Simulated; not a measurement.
# RuAs, PBE: a self-consistent calculation at fixed positions

Program: an electronic-structure code (development build), plane waves with its own PAW datasets. The cell is a known structure type with other elements put in, at an estimated volume. It was generated, and needn't be a real material.

## Input

Lengths are in Å, energies in eV and positions fractional. Keys for the starting density, mixing and convergence are left out.

```yaml
crystal:
  lattice:
    - [0.0, 2.650977, 2.650977]
    - [2.650977, 0.0, 2.650977]
    - [2.650977, 2.650977, 0.0]
  atoms:
    - { symbol: Ru, position: [0.0, 0.0, 0.0] }
    - { symbol: As, position: [0.5, 0.5, 0.5] }
kpoints:
  mp_grid: { grid: [6, 6, 6], shift: [0.0, 0.0, 0.0] }
magnetization:
  spin_polarized: false
scf:
  occupations: { method: fermi_dirac }
  lower_state_search: "off"
hamiltonian:
  pseudopotentials: { kind: paw }
  xc: pbe
basis:
  ecutwfc: 420
```

## Result

- Free energy: -10733.9491 eV per cell, -5366.9746 eV per atom (its zero depends on the PAW datasets)
- Energy extrapolated to zero smearing: -10733.8984 eV per cell
- Valence electrons: 31
- k-points at the start of the run: 16
- Spin: not polarised

Electrons near each atom are the smooth valence density's integral over a sphere (radii in Å: Ru 1.40, As 1.40). The spheres may overlap, only waves up to 11 Å⁻¹ are summed, and the values aren't ionic charges.

| Atom | Electrons |
|---|---|
| Ru 1 | 14.96 |
| As 2 | 14.08 |

Long-wave Fourier components of the smooth valence density, as its integral over the cell times exp(-iG·r), in electrons:

| h k l | d, Å | Re | Im |
|---|---|---|---|
| 0 0 1 | 3.061 | -0.29 | 0.00 |
| 0 1 0 | 3.061 | -0.29 | 0.00 |
| 1 0 0 | 3.061 | -0.29 | 0.00 |
| 1 1 1 | 3.061 | -0.29 | 0.00 |
| 0 1 1 | 2.651 | 17.6 | 0.00 |
| 1 0 1 | 2.651 | 17.6 | 0.00 |
| 1 1 0 | 2.651 | 17.6 | 0.00 |
| 0 1 -1 | 1.875 | 11.9 | 0.00 |
| 1 0 -1 | 1.875 | 11.9 | 0.00 |
| 1 1 2 | 1.875 | 11.9 | 0.00 |
| 1 2 1 | 1.875 | 11.9 | 0.00 |
| 1 -1 0 | 1.875 | 11.9 | 0.00 |
| 2 1 1 | 1.875 | 11.9 | 0.00 |
| 0 1 2 | 1.599 | -1.85 | 0.00 |

This state isn't known to be the ground state.
